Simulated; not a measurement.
# Hg3Tb3, PBE: a self-consistent calculation at fixed positions

Program: an electronic-structure code (development build), plane waves with its own PAW datasets. The cell is a slab in vacuum. It was generated, and needn't be a real material.

## Input

Lengths are in Å, energies in eV and positions fractional. Keys for the starting density, mixing and convergence are left out.

```yaml
crystal:
  lattice:
    - [5.017225, 0.0, 0.0]
    - [0.309966, 3.64913, 0.0]
    - [0.0, 0.0, 15.824918]
  atoms:
    - { symbol: Hg, position: [0.199414, 0.043708, 0.083135] }
    - { symbol: Hg, position: [0.704217, 0.995645, 0.24583] }
    - { symbol: Hg, position: [0.152542, 0.014822, 0.416097] }
    - { symbol: Tb, position: [0.708007, 0.467857, 0.095395] }
    - { symbol: Tb, position: [0.160263, 0.527623, 0.250313] }
    - { symbol: Tb, position: [0.680295, 0.513631, 0.419123] }
kpoints:
  mp_grid: { grid: [4, 5, 1], shift: [0.0, 0.5, 0.0] }
magnetization:
  spin_polarized: false
scf:
  occupations: { method: fermi_dirac }
  lower_state_search: "off"
hamiltonian:
  pseudopotentials: { kind: paw }
  xc: pbe
basis:
  ecutwfc: 420
```

## Result

- Free energy: -71257.4832 eV per cell, -11876.2472 eV per atom (its zero depends on the PAW datasets)
- Energy extrapolated to zero smearing: -71256.2442 eV per cell
- Valence electrons: 117
- k-points at the start of the run: 11
- Spin: not polarised

Electrons near each atom are the smooth valence density's integral over a sphere (radii in Å: Hg 1.40, Tb 1.40). The spheres may overlap, only waves up to 11 Å⁻¹ are summed, and the values aren't ionic charges.

| Atom | Electrons |
|---|---|
| Hg 1 | 18.68 |
| Hg 2 | 18.80 |
| Hg 3 | 18.69 |
| Tb 4 | 16.95 |
| Tb 5 | 16.96 |
| Tb 6 | 16.89 |

Long-wave Fourier components of the smooth valence density, as its integral over the cell times exp(-iG·r), in electrons:

| h k l | d, Å | Re | Im |
|---|---|---|---|
| 0 0 1 | 15.825 | -0.36 | -77.4 |
| 0 0 2 | 7.912 | -2.08 | -2.21 |
| 0 0 3 | 5.275 | -5.29 | -32.3 |
| 1 0 0 | 4.999 | 7.89 | 2.13 |
| 1 0 1 | 4.767 | 1.90 | -6.76 |
| 1 0 -1 | 4.767 | -4.95 | 4.02 |
| 1 0 2 | 4.226 | 0.11 | -2.78 |
| 1 0 -2 | 4.226 | -1.84 | -7.03 |
| 0 0 4 | 3.956 | -2.96 | 4.43 |
| 0 1 0 | 3.649 | 3.42 | -4.10 |
| 1 0 3 | 3.629 | -1.91 | -5.50 |
| 1 0 -3 | 3.629 | 4.83 | -4.09 |
| 0 1 1 | 3.556 | -0.07 | -6.93 |
| 0 1 -1 | 3.556 | 1.68 | -3.73 |

This state isn't known to be the ground state.
